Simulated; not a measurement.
# B2Ru2Sm2, PBE: a self-consistent calculation at fixed positions

Program: an electronic-structure code (development build), plane waves with its own PAW datasets. The cell is a known structure type with other elements put in, at an estimated volume. It was generated, and needn't be a real material.

## Input

Lengths are in Å, energies in eV and positions fractional. Keys for the starting density, mixing and convergence are left out.

```yaml
crystal:
  lattice:
    - [3.911237, 0.0, 0.0]
    - [0.0, 3.911237, 0.0]
    - [0.0, 0.0, 6.25162]
  atoms:
    - { symbol: B, position: [0.25, 0.25, 0.175] }
    - { symbol: B, position: [0.75, 0.75, 0.825] }
    - { symbol: Ru, position: [0.75, 0.25, 0.0] }
    - { symbol: Ru, position: [0.25, 0.75, 0.0] }
    - { symbol: Sm, position: [0.25, 0.25, 0.679] }
    - { symbol: Sm, position: [0.75, 0.75, 0.321] }
kpoints:
  mp_grid: { grid: [5, 5, 3], shift: [0.5, 0.5, 0.0] }
magnetization:
  spin_polarized: false
scf:
  occupations: { method: fermi_dirac }
  lower_state_search: "off"
hamiltonian:
  pseudopotentials: { kind: paw }
  xc: pbe
basis:
  ecutwfc: 420
```

## Result

- Free energy: -28551.3806 eV per cell, -4758.5634 eV per atom (its zero depends on the PAW datasets)
- Energy extrapolated to zero smearing: -28550.7108 eV per cell
- Valence electrons: 70
- k-points at the start of the run: 12
- Spin: not polarised

Electrons near each atom are the smooth valence density's integral over a sphere (radii in Å: B 1.15, Ru 1.40, Sm 1.40). The spheres may overlap, only waves up to 11 Å⁻¹ are summed, and the values aren't ionic charges.

| Atom | Electrons |
|---|---|
| B 1 | 2.85 |
| B 2 | 2.85 |
| Ru 3 | 15.63 |
| Ru 4 | 15.63 |
| Sm 5 | 13.92 |
| Sm 6 | 13.92 |

Long-wave Fourier components of the smooth valence density, as its integral over the cell times exp(-iG·r), in electrons:

| h k l | d, Å | Re | Im |
|---|---|---|---|
| 0 0 1 | 6.252 | 18.9 | 0.00 |
| 0 1 1 | 3.316 | 14.3 | 0.00 |
| 0 1 -1 | 3.316 | -14.3 | 0.00 |
| 1 0 1 | 3.316 | 14.3 | 0.00 |
| 1 0 -1 | 3.316 | -14.3 | 0.00 |
| 0 0 2 | 3.126 | 6.73 | 0.00 |
| 1 1 0 | 2.766 | -0.50 | 0.00 |
| 1 -1 0 | 2.766 | 0.50 | 0.00 |
| 1 1 1 | 2.529 | 21.5 | 0.00 |
| 1 1 -1 | 2.529 | 21.5 | 0.00 |
| 1 -1 1 | 2.529 | -21.5 | 0.00 |
| 1 -1 -1 | 2.529 | -21.5 | 0.00 |
| 0 1 2 | 2.442 | -12.0 | 0.00 |
| 0 1 -2 | 2.442 | 12.0 | 0.00 |

This state isn't known to be the ground state.
